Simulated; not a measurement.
# S2CuCr, r2SCAN +U: a self-consistent calculation at fixed positions

Program: an electronic-structure code (development build), plane waves with its own PAW datasets. The cell matches entry 1525528 of the Crystallography Open Database, at 1.028 times its volume per atom.

## Input

Lengths are in Å, energies in eV and positions fractional. Keys for the starting density, mixing and convergence are left out.

```yaml
crystal:
  lattice:
    - [1.75735239, 1.01461109, 6.28717297]
    - [-1.75735239, 1.01461109, 6.28717297]
    - [0.0, -2.02921208, 6.28717297]
  atoms:
    - { symbol: S, position: [0.735, 0.735, 0.735] }
    - { symbol: S, position: [0.2579, 0.2579, 0.2579] }
    - { symbol: Cu, position: [0.8517, 0.8517, 0.8517], spin: 1.0 }
    - { symbol: Cr, position: [0.0, 0.0, 0.0], spin: -3.0 }
kpoints:
  mp_grid: { grid: [6, 6, 6], shift: [0.5, 0.5, 0.5] }
magnetization:
  spin_polarized: true
scf:
  occupations: { method: methfessel_paxton, width: 0.1972 }
hamiltonian:
  pseudopotentials: { kind: paw }
  xc: r2scan
  hubbard:
    projectors: all-electron-ortho-atomic
    sites:
      - { species: Cr, l: d, u_eff: 5.69 }
      - { species: Cu, l: d, u_eff: 5.22 }
basis:
  ecutwfc: 500
```

## Result

- Free energy: -11825.1700 eV per cell, -2956.2925 eV per atom (its zero depends on the PAW datasets)
- Energy extrapolated to zero smearing: -11825.1703 eV per cell
- Valence electrons: 45
- k-points at the start of the run: 28
- Spin: collinear
- Total spin moment of the cell: about -3.0 μB

Electrons near each atom are the smooth valence density's integral over a sphere (radii in Å: S 1.32, Cu 1.40, Cr 1.40). The spheres may overlap, only waves up to 11 Å⁻¹ are summed, and the values aren't ionic charges. The spin moments are the program's own, from other spheres that don't overlap.

| Atom | Electrons | Spin moment, μB |
|---|---|---|
| S 1 | 5.53 | 0.25 |
| S 2 | 5.54 | 0.19 |
| Cu 3 | 18.59 | 0.05 |
| Cr 4 | 13.29 | -3.22 |

Long-wave Fourier components of the smooth valence density, as its integral over the cell times exp(-iG·r), in electrons:

| h k l | d, Å | Re | Im |
|---|---|---|---|
| 1 1 1 | 6.287 | -2.07 | 6.12 |
| 2 2 2 | 3.144 | 15.9 | -10.2 |
| 0 1 0 | 3.005 | 17.7 | 11.7 |
| 1 0 0 | 3.005 | 17.7 | 11.7 |
| 0 0 1 | 3.005 | 17.7 | 11.7 |
| 0 1 1 | 2.897 | 0.04 | 13.6 |
| 1 0 1 | 2.897 | 0.04 | 13.6 |
| 1 1 0 | 2.897 | 0.04 | 13.6 |
| 1 2 1 | 2.557 | 0.67 | -7.15 |
| 2 1 1 | 2.557 | 0.67 | -7.15 |
| 1 1 2 | 2.557 | 0.67 | -7.15 |
| 2 1 2 | 2.369 | 6.00 | -13.0 |
| 1 2 2 | 2.369 | 6.00 | -13.0 |
| 2 2 1 | 2.369 | 6.00 | -13.0 |

This state isn't known to be the ground state.
